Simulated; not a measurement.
# Cu4Hg2Si2S7Se, PBE: a self-consistent calculation at fixed positions

Program: an electronic-structure code (development build), plane waves with its own PAW datasets. The cell is a crystal's, with a point defect. It was generated, and needn't be a real material.

## Input

Lengths are in Å, energies in eV and positions fractional. Keys for the starting density, mixing and convergence are left out.

```yaml
crystal:
  lattice:
    - [7.763436, 0.004473, 0.048115]
    - [0.003849, 6.539238, -0.125847]
    - [0.039718, -0.120721, 6.435859]
  atoms:
    - { symbol: Cu, position: [0.255068, 0.184011, 0.343104] }
    - { symbol: Cu, position: [0.250163, 0.822031, 0.841745] }
    - { symbol: Cu, position: [0.764267, 0.156641, 0.348855] }
    - { symbol: Cu, position: [0.743956, 0.835786, 0.836507] }
    - { symbol: Hg, position: [0.015315, 0.341755, 0.845066] }
    - { symbol: Hg, position: [0.512499, 0.658095, 0.345102] }
    - { symbol: Si, position: [0.999637, 0.685875, 0.344946] }
    - { symbol: Si, position: [0.496997, 0.313157, 0.848958] }
    - { symbol: S, position: [0.010755, 0.35093, 0.468478] }
    - { symbol: S, position: [0.509471, 0.629842, 0.940649] }
    - { symbol: S, position: [0.992948, 0.679512, 0.997693] }
    - { symbol: S, position: [0.514344, 0.321024, 0.494751] }
    - { symbol: Se, position: [0.257627, 0.175099, 0.958279] }
    - { symbol: S, position: [0.236347, 0.83392, 0.464333] }
    - { symbol: S, position: [0.738031, 0.171398, 0.964689] }
    - { symbol: S, position: [0.76506, 0.82372, 0.450184] }
kpoints:
  mp_grid: { grid: [3, 3, 3], shift: [0.0, 0.5, 0.5] }
magnetization:
  spin_polarized: false
scf:
  occupations: { method: gaussian, width: 0.2455 }
  lower_state_search: "off"
hamiltonian:
  pseudopotentials: { kind: paw }
  xc: pbe
total_charge: -2
basis:
  ecutwfc: 420
```

## Result

- Free energy: -67167.3098 eV per cell, -4197.9569 eV per atom (its zero depends on the PAW datasets)
- Energy extrapolated to zero smearing: -67167.2409 eV per cell
- Valence electrons: 184
- k-points at the start of the run: 14
- Spin: not polarised

Electrons near each atom are the smooth valence density's integral over a sphere (radii in Å: Cu 1.40, Hg 1.40, Si 1.40, S 1.32, Se 1.40). The spheres may overlap, only waves up to 11 Å⁻¹ are summed, and the values aren't ionic charges.

| Atom | Electrons |
|---|---|
| Cu 1 | 18.60 |
| Cu 2 | 18.53 |
| Cu 3 | 18.59 |
| Cu 4 | 18.56 |
| Hg 5 | 18.98 |
| Hg 6 | 18.86 |
| Si 7 | 3.76 |
| Si 8 | 3.92 |
| S 9 | 5.49 |
| S 10 | 5.54 |
| S 11 | 5.55 |
| S 12 | 5.52 |
| Se 13 | 15.53 |
| S 14 | 5.48 |
| S 15 | 5.49 |
| S 16 | 5.66 |

Long-wave Fourier components of the smooth valence density, as its integral over the cell times exp(-iG·r), in electrons:

| h k l | d, Å | Re | Im |
|---|---|---|---|
| 1 0 0 | 7.763 | 0.14 | -9.43 |
| 0 1 0 | 6.536 | 15.2 | -8.80 |
| 0 0 1 | 6.432 | 7.74 | 3.73 |
| 1 1 0 | 5.003 | -11.2 | -22.4 |
| 1 -1 0 | 4.996 | 12.5 | 21.2 |
| 1 0 1 | 4.983 | 18.0 | 8.23 |
| 1 0 -1 | 4.923 | 8.96 | -30.1 |
| 0 1 -1 | 4.674 | 22.5 | 5.50 |
| 0 1 1 | 4.500 | -16.6 | 7.23 |
| 1 -1 1 | 4.018 | -0.81 | -16.6 |
| 1 1 -1 | 3.990 | -16.4 | 9.06 |
| 1 1 1 | 3.909 | -14.2 | -15.5 |
| 2 0 0 | 3.881 | -39.8 | -2.94 |
| 1 -1 -1 | 3.877 | -1.66 | 6.56 |

This state isn't known to be the ground state.
